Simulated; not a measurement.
# F6AuSnSe, Hartree-Fock: a self-consistent calculation at fixed positions

Program: an electronic-structure code (development build), plane waves with its own PAW datasets. The cell is a crystal's, with a point defect. It was generated, and needn't be a real material.

## Input

Lengths are in Å, energies in eV and positions fractional. Keys for the starting density, mixing and convergence are left out.

```yaml
crystal:
  lattice:
    - [5.652532, 0.003823, -0.027303]
    - [-2.743646, 4.963525, -0.020863]
    - [0.046927, -2.997596, 5.368855]
  atoms:
    - { symbol: F, position: [0.240802, 0.875777, 0.721185] }
    - { symbol: F, position: [0.767645, 0.189794, 0.28246] }
    - { symbol: F, position: [0.541809, 0.409272, 0.715716] }
    - { symbol: F, position: [0.466149, 0.542641, 0.251734] }
    - { symbol: F, position: [0.905568, 0.189085, 0.805173] }
    - { symbol: F, position: [0.144426, 0.854062, 0.208173] }
    - { symbol: Au, position: [0.99131, 0.99614, 0.98134] }
    - { symbol: Sn, position: [0.520108, 0.070305, 0.554654] }
    - { symbol: Se, position: [0.728752, 0.451276, 0.112465] }
kpoints:
  mp_grid: { grid: [2, 3, 2], shift: [0, 0, 0] }
magnetization:
  spin_polarized: false
scf:
  occupations: { method: fermi_dirac }
hamiltonian:
  pseudopotentials: { kind: paw }
  xc: hf
total_charge: 1
basis:
  ecutwfc: 420
```

## Result

The hybrid ran on the mesh above. Its free energy and density were then corrected to a 4×4×4 mesh, by adding the change that a PBE run showed between the two meshes.

- Free energy: -29206.5416 eV per cell, -3245.1713 eV per atom (its zero depends on the PAW datasets)
- Valence electrons: 90
- k-points at the start of the run: 8
- Spin: not polarised

Electrons near each atom are the smooth valence density's integral over a sphere (radii in Å: F 0.96, Au 1.40, Sn 1.40, Se 1.40). The spheres may overlap, only waves up to 11 Å⁻¹ are summed, and the values aren't ionic charges.

| Atom | Electrons |
|---|---|
| F 1 | 6.80 |
| F 2 | 6.75 |
| F 3 | 6.99 |
| F 4 | 6.78 |
| F 5 | 6.81 |
| F 6 | 6.79 |
| Au 7 | 17.74 |
| Sn 8 | 12.39 |
| Se 9 | 14.47 |

Long-wave Fourier components of the smooth valence density, as its integral over the cell times exp(-iG·r), in electrons:

| h k l | d, Å | Re | Im |
|---|---|---|---|
| 0 0 1 | 5.348 | 15.9 | -3.34 |
| 1 0 0 | 4.777 | 1.48 | 13.7 |
| 1 -1 0 | 4.683 | 0.46 | -19.1 |
| 0 1 -1 | 4.670 | -5.26 | -12.5 |
| 0 1 0 | 4.319 | 13.3 | -11.6 |
| 1 0 -1 | 4.141 | 17.1 | 7.99 |
| 1 -1 1 | 4.141 | 17.8 | -3.98 |
| 1 0 1 | 3.174 | 29.9 | 7.52 |
| 1 -1 -1 | 3.119 | 21.0 | -3.84 |
| 0 1 -2 | 3.043 | 12.8 | -9.36 |
| 1 1 -1 | 2.874 | 22.5 | -4.95 |
| 1 -2 1 | 2.833 | 12.3 | 9.47 |
| 2 -1 0 | 2.826 | 6.47 | 3.85 |
| 0 1 1 | 2.760 | 2.68 | 12.3 |

This state isn't known to be the ground state.
